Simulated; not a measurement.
# TbBi2ClO4, PBE: a self-consistent calculation at fixed positions

Program: an electronic-structure code (development build), plane waves with its own PAW datasets. The cell is strained, with displaced atoms. It was generated, and needn't be a real material.

## Input

Lengths are in Å, energies in eV and positions fractional. Keys for the starting density, mixing and convergence are left out.

```yaml
crystal:
  lattice:
    - [3.861556, -0.007217, -0.065692]
    - [-0.007217, 3.964385, 0.094054]
    - [-0.151575, 0.217016, 8.882097]
  atoms:
    - { symbol: Tb, position: [0.033589, 0.993844, 0.003053] }
    - { symbol: Bi, position: [0.458646, 0.48245, 0.738318] }
    - { symbol: Bi, position: [0.475237, 0.445242, 0.280714] }
    - { symbol: Cl, position: [0.964913, 0.961972, 0.500549] }
    - { symbol: O, position: [0.5016, 0.99341, 0.847769] }
    - { symbol: O, position: [0.010488, 0.49935, 0.835382] }
    - { symbol: O, position: [0.536667, 0.955552, 0.16442] }
    - { symbol: O, position: [0.969168, 0.495154, 0.147473] }
kpoints:
  mp_grid: { grid: [5, 5, 2], shift: [0.0, 0.0, 0.5] }
magnetization:
  spin_polarized: false
scf:
  occupations: { method: fermi_dirac }
  lower_state_search: "off"
hamiltonian:
  pseudopotentials: { kind: paw }
  xc: pbe
basis:
  ecutwfc: 420
```

## Result

- Free energy: -38085.3732 eV per cell, -4760.6717 eV per atom (its zero depends on the PAW datasets)
- Energy extrapolated to zero smearing: -38085.0149 eV per cell
- Valence electrons: 80
- k-points at the start of the run: 25
- Spin: not polarised

Electrons near each atom are the smooth valence density's integral over a sphere (radii in Å: Tb 1.40, Bi 1.40, Cl 1.28, O 0.95). The spheres may overlap, only waves up to 11 Å⁻¹ are summed, and the values aren't ionic charges.

| Atom | Electrons |
|---|---|
| Tb 1 | 16.88 |
| Bi 2 | 12.97 |
| Bi 3 | 12.68 |
| Cl 4 | 6.18 |
| O 5 | 5.72 |
| O 6 | 5.77 |
| O 7 | 5.67 |
| O 8 | 5.67 |

Long-wave Fourier components of the smooth valence density, as its integral over the cell times exp(-iG·r), in electrons:

| h k l | d, Å | Re | Im |
|---|---|---|---|
| 0 0 1 | 8.871 | 20.3 | 0.02 |
| 0 0 2 | 4.435 | -8.99 | 1.71 |
| 0 1 0 | 3.961 | -0.78 | -1.27 |
| 1 0 0 | 3.860 | -0.98 | -3.93 |
| 0 1 1 | 3.683 | 10.1 | -0.39 |
| 1 0 -1 | 3.584 | 8.33 | -2.51 |
| 0 1 -1 | 3.554 | 12.2 | 2.09 |
| 1 0 1 | 3.496 | 13.9 | -1.94 |
| 0 1 2 | 3.027 | 31.4 | 2.72 |
| 1 0 -2 | 2.962 | 27.3 | 3.66 |
| 0 0 3 | 2.957 | -3.43 | -2.13 |
| 0 1 -2 | 2.886 | 26.6 | 4.99 |
| 1 0 2 | 2.864 | 30.4 | -2.06 |
| 1 -1 0 | 2.768 | 11.3 | -1.12 |

This state isn't known to be the ground state.
